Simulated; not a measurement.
# Al8Hg4S16Se, r2SCAN: a self-consistent calculation at fixed positions

Program: an electronic-structure code (development build), plane waves with its own PAW datasets. The cell is a crystal's, with a point defect. It was generated, and needn't be a real material.

## Input

Lengths are in Å, energies in eV and positions fractional. Keys for the starting density, mixing and convergence are left out.

```yaml
crystal:
  lattice:
    - [2.850049, 8.34154, 5.345272]
    - [8.284854, -2.735145, 5.414373]
    - [2.701195, 2.793364, -5.286273]
  atoms:
    - { symbol: Al, position: [0.250764, 0.114745, 0.386562] }
    - { symbol: Al, position: [0.252586, 0.639148, 0.870059] }
    - { symbol: Al, position: [0.750096, 0.377817, 0.108972] }
    - { symbol: Al, position: [0.736138, 0.891006, 0.671591] }
    - { symbol: Hg, position: [0.009482, 0.989589, 0.016162] }
    - { symbol: Hg, position: [0.022358, 0.50584, 0.513921] }
    - { symbol: Hg, position: [0.504588, 0.269035, 0.747401] }
    - { symbol: Hg, position: [0.492272, 0.779107, 0.264985] }
    - { symbol: Al, position: [0.404004, 0.411199, 0.287312] }
    - { symbol: Al, position: [0.391328, 0.938837, 0.791237] }
    - { symbol: Al, position: [0.880943, 0.163606, 0.572973] }
    - { symbol: Al, position: [0.857092, 0.673923, 0.063631] }
    - { symbol: S, position: [0.208668, 0.098433, 0.010243] }
    - { symbol: S, position: [0.172059, 0.611272, 0.544437] }
    - { symbol: S, position: [0.700888, 0.339161, 0.749341] }
    - { symbol: S, position: [0.694787, 0.870991, 0.244306] }
    - { symbol: S, position: [0.288864, 0.439417, 0.979637] }
    - { symbol: S, position: [0.291333, 0.910555, 0.484963] }
    - { symbol: S, position: [0.810134, 0.184491, 0.236071] }
    - { symbol: S, position: [0.746819, 0.687038, 0.736874] }
    - { symbol: S, position: [0.423561, 0.189592, 0.378278] }
    - { symbol: S, position: [0.441895, 0.723529, 0.898315] }
    - { symbol: S, position: [0.940018, 0.477093, 0.140444] }
    - { symbol: S, position: [0.926623, 0.947371, 0.614885] }
    - { symbol: S, position: [0.07545, 0.271079, 0.633105] }
    - { symbol: S, position: [0.052279, 0.781271, 0.148657] }
    - { symbol: S, position: [0.578376, 0.010427, 0.899423] }
    - { symbol: S, position: [0.588536, 0.502696, 0.328419] }
    - { symbol: Se, position: [0.694493, 0.056849, 0.37585] }
kpoints:
  mp_grid: { grid: [2, 2, 3], shift: [0.0, 0.5, 0.0] }
magnetization:
  spin_polarized: false
scf:
  occupations: { method: cold, width: 0.196 }
  lower_state_search: "off"
hamiltonian:
  pseudopotentials: { kind: paw }
  xc: r2scan
basis:
  ecutwfc: 500
```

## Result

- Free energy: -79620.7251 eV per cell, -2745.5422 eV per atom (its zero depends on the PAW datasets)
- Energy extrapolated to zero smearing: -79620.7251 eV per cell
- Valence electrons: 216
- k-points at the start of the run: 6
- Spin: not polarised

Electrons near each atom are the smooth valence density's integral over a sphere (radii in Å: Al 1.40, Hg 1.40, S 1.32, Se 1.40). The spheres may overlap, only waves up to 11 Å⁻¹ are summed, and the values aren't ionic charges.

| Atom | Electrons |
|---|---|
| Al 1 | 2.39 |
| Al 2 | 2.16 |
| Al 3 | 2.46 |
| Al 4 | 2.58 |
| Hg 5 | 18.61 |
| Hg 6 | 18.78 |
| Hg 7 | 18.62 |
| Hg 8 | 18.71 |
| Al 9 | 1.85 |
| Al 10 | 2.21 |
| Al 11 | 2.27 |
| Al 12 | 2.22 |
| S 13 | 5.34 |
| S 14 | 5.61 |
| S 15 | 5.49 |
| S 16 | 5.88 |
| S 17 | 5.37 |
| S 18 | 5.51 |
| S 19 | 5.59 |
| S 20 | 5.35 |
| S 21 | 5.48 |
| S 22 | 5.42 |
| S 23 | 5.43 |
| S 24 | 5.46 |
| S 25 | 5.30 |
| S 26 | 5.30 |
| S 27 | 5.48 |
| S 28 | 5.46 |
| Se 29 | 15.75 |

Long-wave Fourier components of the smooth valence density, as the integral over the cell of the density times exp(-iG·r), in electrons:

| h k l | d, Å | Re | Im |
|---|---|---|---|
| 1 0 0 | 9.839 | -5.94 | 12.3 |
| 0 1 0 | 9.598 | 18.2 | -2.12 |
| 1 1 0 | 8.187 | -1.15 | 17.3 |
| 0 0 1 | 6.385 | -10.1 | -11.1 |
| 1 -1 0 | 6.036 | -12.6 | 10.1 |
| 0 1 -1 | 5.978 | -6.50 | 21.5 |
| 1 0 1 | 5.632 | 11.1 | -4.65 |
| 1 1 -1 | 5.316 | 45.5 | -12.9 |
| 1 0 -1 | 5.117 | -6.92 | -8.94 |
| 2 1 0 | 5.023 | -11.6 | 4.31 |
| 1 2 0 | 4.926 | 56.3 | -3.20 |
| 1 -1 1 | 4.924 | 65.1 | -1.10 |
| 2 0 0 | 4.920 | 42.6 | -14.3 |
| 0 1 1 | 4.834 | 42.5 | -8.60 |

This state isn't known to be the ground state.
